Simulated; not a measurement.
# Ru3LuSi2, PBE: a self-consistent calculation at fixed positions

Program: an electronic-structure code (development build), plane waves with its own PAW datasets. The cell is a known structure type with other elements put in, at an estimated volume. It was generated, and needn't be a real material.

## Input

Lengths are in Å, energies in eV and positions fractional. Keys for the starting density, mixing and convergence are left out.

```yaml
crystal:
  lattice:
    - [2.921791, 5.060689, 0.0]
    - [-2.921791, 5.060689, 0.0]
    - [0.0, 0.0, 3.240347]
  atoms:
    - { symbol: Ru, position: [0.5, 0.5, 0.5] }
    - { symbol: Ru, position: [0.5, 0.0, 0.5] }
    - { symbol: Ru, position: [0.0, 0.5, 0.5] }
    - { symbol: Lu, position: [0.0, 0.0, 0.0] }
    - { symbol: Si, position: [0.3333, 0.3334, 0.0] }
    - { symbol: Si, position: [0.6666, 0.6667, 0.0] }
kpoints:
  mp_grid: { grid: [4, 4, 6], shift: [0.0, 0.0, 0.5] }
magnetization:
  spin_polarized: false
scf:
  occupations: { method: fermi_dirac, width: 0.0259 }
  lower_state_search: "off"
hamiltonian:
  pseudopotentials: { kind: paw }
  xc: pbe
basis:
  ecutwfc: 420
```

## Result

- Free energy: -33643.3756 eV per cell, -5607.2293 eV per atom (its zero depends on the PAW datasets)
- Energy extrapolated to zero smearing: -33643.3718 eV per cell
- Valence electrons: 81
- k-points at the start of the run: 21
- Spin: not polarised

Electrons near each atom are the smooth valence density's integral over a sphere (radii in Å: Ru 1.40, Lu 1.40, Si 1.40). The spheres may overlap, only waves up to 11 Å⁻¹ are summed, and the values aren't ionic charges.

| Atom | Electrons |
|---|---|
| Ru 1 | 15.50 |
| Ru 2 | 15.50 |
| Ru 3 | 15.50 |
| Lu 4 | 22.72 |
| Si 5 | 4.36 |
| Si 6 | 4.36 |

Long-wave Fourier components of the smooth valence density, as the integral over the cell of the density times exp(-iG·r), in electrons:

| h k l | d, Å | Re | Im |
|---|---|---|---|
| 0 1 0 | 5.061 | 5.51 | 0.00 |
| 1 0 0 | 5.061 | 5.51 | 0.00 |
| 1 1 0 | 5.061 | 5.51 | 0.00 |
| 0 0 1 | 3.240 | -10.6 | 0.00 |
| 1 -1 0 | 2.922 | 9.26 | 0.00 |
| 1 2 0 | 2.922 | 9.26 | 0.00 |
| 2 1 0 | 2.922 | 9.26 | 0.00 |
| 0 1 1 | 2.729 | 24.2 | 0.00 |
| 0 1 -1 | 2.729 | 24.2 | 0.00 |
| 1 0 1 | 2.729 | 24.2 | 0.00 |
| 1 0 -1 | 2.729 | 24.2 | 0.00 |
| 1 1 1 | 2.729 | 24.2 | 0.00 |
| 1 1 -1 | 2.729 | 24.2 | 0.00 |
| 0 2 0 | 2.530 | 38.9 | 0.00 |

This state isn't known to be the ground state.
